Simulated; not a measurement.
# Rh2, r2SCAN +U: a self-consistent calculation at fixed positions

Program: an electronic-structure code (development build), plane waves with its own PAW datasets. The system is an isolated atom, molecule or cluster in a periodic box.

## Input

Lengths are in Å, energies in eV and positions fractional. Keys for the starting density, mixing and convergence are left out.

```yaml
crystal:
  lattice:
    - [13.027178, 0.0, 0.0]
    - [0.0, 11.117108, 0.0]
    - [0.0, 0.0, 10.573276]
  atoms:
    - { symbol: Rh, position: [0.919301, 0.284357, 0.070911] }
    - { symbol: Rh, position: [0.750717, 0.161269, 0.114128] }
kpoints:
  mp_grid: { grid: [1, 1, 1], shift: [0.0, 0.0, 0.0] }
magnetization:
  spin_polarized: false
scf:
  occupations: { method: fermi_dirac }
  lower_state_search: "off"
hamiltonian:
  pseudopotentials: { kind: paw }
  xc: r2scan
  hubbard:
    projectors: all-electron-ortho-atomic
    sites: [{ species: Rh, l: d, u_eff: 2.19 }]
basis:
  ecutwfc: 500
```

## Result

- Free energy: -12818.1893 eV per cell, -6409.0946 eV per atom (its zero depends on the PAW datasets)
- Energy extrapolated to zero smearing: -12818.1623 eV per cell
- Valence electrons: 34
- k-points at the start of the run: 1
- Spin: not polarised

Electrons near each atom are the smooth valence density's integral over a sphere (radii in Å: Rh 1.40). The spheres may overlap, only waves up to 11 Å⁻¹ are summed, and the values aren't ionic charges.

| Atom | Electrons |
|---|---|
| Rh 1 | 15.88 |
| Rh 2 | 15.88 |

Eigenvalues of the Hubbard occupation matrices (for one spin):

- Rh 1 4d: 0.38 0.99 0.99 0.99 0.99
- Rh 2 4d: 0.38 0.99 0.99 0.99 0.99

Long-wave Fourier components of the smooth valence density, as its integral over the cell times exp(-iG·r), in electrons:

| h k l | d, Å | Re | Im |
|---|---|---|---|
| 1 0 0 | 13.027 | 14.6 | 24.6 |
| 0 1 0 | 11.117 | 5.16 | -29.9 |
| 0 0 1 | 10.573 | 27.0 | -17.8 |
| 1 1 0 | 8.456 | 18.3 | -6.94 |
| 1 -1 0 | 8.456 | -24.1 | 20.5 |
| 1 0 1 | 8.210 | 26.4 | 12.9 |
| 1 0 -1 | 8.210 | -1.18 | 25.0 |
| 0 1 1 | 7.662 | -12.2 | -28.0 |
| 0 1 -1 | 7.662 | 18.7 | -19.9 |
| 1 1 1 | 6.604 | 12.8 | -17.7 |
| 1 1 -1 | 6.604 | 15.0 | 3.32 |
| 1 -1 1 | 6.604 | -8.61 | 29.4 |
| 1 -1 -1 | 6.604 | -29.3 | 3.64 |
| 2 0 0 | 6.514 | -7.28 | 13.2 |

This state isn't known to be the ground state.
